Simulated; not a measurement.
# CuCrS2, a composed functional: a self-consistent calculation at fixed positions

Program: an electronic-structure code (development build), plane waves with its own PAW datasets. The cell is strained, with displaced atoms. It was generated, and needn't be a real material.

## Input

Lengths are in Å, energies in eV and positions fractional. Keys for the starting density, mixing and convergence are left out.

```yaml
crystal:
  lattice:
    - [1.803968, 3.08431, 0.03494]
    - [-1.732106, 3.04282, 0.037417]
    - [-0.02838, -1.967731, 6.234006]
  atoms:
    - { symbol: Cu, position: [0.179582, 0.110209, 0.453397], spin: 1.0 }
    - { symbol: Cr, position: [0.033484, 0.933567, 0.962996], spin: -3.0 }
    - { symbol: S, position: [0.228289, 0.318947, 0.772668], spin: 0.0 }
    - { symbol: S, position: [0.688353, 0.757879, 0.195977], spin: 0.0 }
kpoints:
  mp_grid: { grid: [6, 6, 3], shift: [0, 0, 0] }
magnetization:
  spin_polarized: true
scf:
  occupations: { method: fermi_dirac }
hamiltonian:
  pseudopotentials: { kind: paw }
  xc:
    exchange: pbe
    correlation: pbe
    exx: { coeff: 0.481, omega: 0.124 }
basis:
  ecutwfc: 420
```

## Result

- Free energy: -11808.6902 eV per cell, -2952.1725 eV per atom (its zero depends on the PAW datasets)
- Energy extrapolated to zero smearing: -11808.6902 eV per cell
- Valence electrons: 45
- k-points at the start of the run: 56
- Spin: collinear
- Total spin moment of the cell: about -3.0 μB

Electrons near each atom are the smooth valence density's integral over a sphere (radii in Å: Cu 1.40, Cr 1.40, S 1.32). The spheres may overlap, only waves up to 11 Å⁻¹ are summed, and the values aren't ionic charges. The spin moments are the program's own, from other spheres that don't overlap.

| Atom | Electrons | Spin moment, μB |
|---|---|---|
| Cu 1 | 18.67 | 0.01 |
| Cr 2 | 13.43 | -2.65 |
| S 3 | 5.85 | 0.07 |
| S 4 | 5.47 | 0.06 |

Long-wave Fourier components of the smooth valence density, as the integral over the cell of the density times exp(-iG·r), in electrons:

| h k l | d, Å | Re | Im |
|---|---|---|---|
| 0 0 1 | 6.257 | -2.47 | -2.00 |
| 0 0 2 | 3.128 | 16.0 | 11.5 |
| 1 0 0 | 3.057 | 14.8 | -15.5 |
| 1 1 -1 | 3.011 | 17.3 | 12.3 |
| 0 1 0 | 2.999 | 18.7 | -5.40 |
| 1 1 0 | 2.932 | 0.47 | -12.3 |
| 1 0 -1 | 2.929 | 1.04 | 9.53 |
| 0 1 -1 | 2.873 | -3.72 | 15.3 |
| 1 0 1 | 2.595 | 2.65 | 11.6 |
| 0 1 1 | 2.562 | -2.54 | 9.85 |
| 1 1 -2 | 2.537 | 1.56 | -11.8 |
| 1 1 1 | 2.401 | 4.88 | 16.2 |
| 1 0 -2 | 2.375 | 3.09 | -17.8 |
| 0 1 -2 | 2.343 | 10.7 | -12.2 |

This state isn't known to be the ground state. A hybrid can settle in a wrong state on a partly filled d or f shell, so these values are doubtful.
